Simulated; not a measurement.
# Fe2B2F6, PBE +U: a self-consistent calculation at fixed positions

Program: an electronic-structure code (development build), plane waves with its own PAW datasets. The cell is a known structure type with other elements put in, then strained and with its atoms displaced. It was generated, and needn't be a real material.

## Input

Lengths are in Å, energies in eV and positions fractional. Keys for the starting density, mixing and convergence are left out.

```yaml
crystal:
  lattice:
    - [4.995157, -0.023307, -0.021969]
    - [-2.517763, 4.33023, -0.038321]
    - [-0.009478, -2.938483, 5.244957]
  atoms:
    - { symbol: Fe, position: [0.000653, 0.005459, 0.004828] }
    - { symbol: Fe, position: [0.49652, 0.999797, 0.507187] }
    - { symbol: B, position: [0.244105, 0.497538, 0.7537] }
    - { symbol: B, position: [0.751466, 0.505322, 0.246344] }
    - { symbol: F, position: [0.540865, 0.490023, 0.745415] }
    - { symbol: F, position: [0.251373, 0.803244, 0.753484] }
    - { symbol: F, position: [0.958092, 0.209586, 0.756205] }
    - { symbol: F, position: [0.44314, 0.491086, 0.249721] }
    - { symbol: F, position: [0.745261, 0.196906, 0.246478] }
    - { symbol: F, position: [0.03565, 0.787648, 0.244814] }
kpoints:
  mp_grid: { grid: [4, 5, 4], shift: [0.5, 0.0, 0.0] }
magnetization:
  spin_polarized: true
scf:
  occupations: { method: gaussian, width: 0.2695 }
hamiltonian:
  pseudopotentials: { kind: paw }
  xc: pbe
  hubbard:
    projectors: all-electron-ortho-atomic
    sites: [{ species: Fe, l: d, u_eff: 3.15 }]
basis:
  ecutwfc: 420
```

## Result

- Free energy: -14113.5976 eV per cell, -1411.3598 eV per atom (its zero depends on the PAW datasets)
- Energy extrapolated to zero smearing: -14113.5252 eV per cell
- Valence electrons: 80
- k-points at the start of the run: 40
- Spin: collinear
- Total spin moment of the cell: about 4.9 μB

Electrons near each atom are the smooth valence density's integral over a sphere (radii in Å: Fe 1.40, B 1.15, F 0.96). The spheres may overlap, only waves up to 11 Å⁻¹ are summed, and the values aren't ionic charges. The spin moments are the program's own, from other spheres that don't overlap.

| Atom | Electrons | Spin moment, μB |
|---|---|---|
| Fe 1 | 15.36 | 2.64 |
| Fe 2 | 15.31 | 2.65 |
| B 3 | 4.06 | -0.13 |
| B 4 | 4.09 | -0.12 |
| F 5 | 6.76 | -0.01 |
| F 6 | 6.75 | -0.01 |
| F 7 | 6.80 | -0.01 |
| F 8 | 6.76 | -0.01 |
| F 9 | 6.74 | -0.01 |
| F 10 | 6.80 | -0.01 |

Long-wave Fourier components of the smooth valence density, as its integral over the cell times exp(-iG·r), in electrons:

| h k l | d, Å | Re | Im |
|---|---|---|---|
| 0 0 1 | 5.211 | 0.68 | 0.20 |
| 0 1 -1 | 4.186 | -0.10 | -0.80 |
| 1 -1 0 | 4.179 | 0.02 | -0.10 |
| 1 0 0 | 4.131 | 0.05 | -0.69 |
| 1 0 -1 | 3.802 | 17.6 | 1.22 |
| 1 -1 1 | 3.801 | 17.5 | -0.41 |
| 0 1 0 | 3.743 | 17.3 | -1.07 |
| 0 1 -2 | 2.931 | 29.1 | 1.60 |
| 1 -1 -1 | 2.899 | 28.4 | 1.67 |
| 1 0 1 | 2.867 | 29.8 | -0.76 |
| 0 0 2 | 2.606 | -10.0 | -1.84 |
| 1 0 -2 | 2.553 | -0.37 | -0.65 |
| 1 -1 2 | 2.542 | -0.74 | 0.31 |
| 0 1 1 | 2.505 | 0.54 | -0.15 |

This state isn't known to be the ground state.
